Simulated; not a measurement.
# Re, PBE: a self-consistent calculation at fixed positions

Program: an electronic-structure code (development build), plane waves with its own PAW datasets. The system is an isolated atom, molecule or cluster in a periodic box.

## Input

Lengths are in Å, energies in eV and positions fractional. Keys for the starting density, mixing and convergence are left out.

```yaml
crystal:
  lattice:
    - [8.914596, 0.0, 0.0]
    - [0.0, 8.632588, 0.0]
    - [0.0, 0.0, 10.151276]
  atoms:
    - { symbol: Re, position: [0.913892, 0.027207, 0.493113] }
kpoints:
  mp_grid: { grid: [1, 1, 1], shift: [0.0, 0.0, 0.0] }
magnetization:
  spin_polarized: false
scf:
  occupations: { method: fermi_dirac }
  lower_state_search: "off"
hamiltonian:
  pseudopotentials: { kind: paw }
  xc: pbe
basis:
  ecutwfc: 420
```

## Result

- Free energy: -10857.2401 eV per cell, -10857.2401 eV per atom (its zero depends on the PAW datasets)
- Energy extrapolated to zero smearing: -10856.8913 eV per cell
- Valence electrons: 15
- k-points at the start of the run: 1
- Spin: not polarised

Electrons near each atom are the smooth valence density's integral over a sphere (radii in Å: Re 1.40). The spheres may overlap, only waves up to 11 Å⁻¹ are summed, and the values aren't ionic charges.

| Atom | Electrons |
|---|---|
| Re 1 | 12.87 |

Long-wave Fourier components of the smooth valence density, as its integral over the cell times exp(-iG·r), in electrons:

| h k l | d, Å | Re | Im |
|---|---|---|---|
| 0 0 1 | 10.151 | -14.0 | -0.61 |
| 1 0 0 | 8.915 | 11.8 | 7.10 |
| 0 1 0 | 8.633 | 13.5 | -2.33 |
| 1 0 1 | 6.698 | -10.8 | -7.15 |
| 1 0 -1 | 6.698 | -11.4 | -6.19 |
| 0 1 1 | 6.576 | -12.8 | 1.64 |
| 0 1 -1 | 6.576 | -12.6 | 2.74 |
| 1 1 0 | 6.202 | 11.8 | 4.58 |
| 1 -1 0 | 6.202 | 9.59 | 8.28 |
| 1 1 1 | 5.292 | -11.0 | -4.81 |
| 1 1 -1 | 5.292 | -11.3 | -3.84 |
| 1 -1 1 | 5.292 | -8.71 | -8.20 |
| 1 -1 -1 | 5.292 | -9.38 | -7.42 |
| 0 0 2 | 5.076 | 11.7 | 1.02 |

This state isn't known to be the ground state.
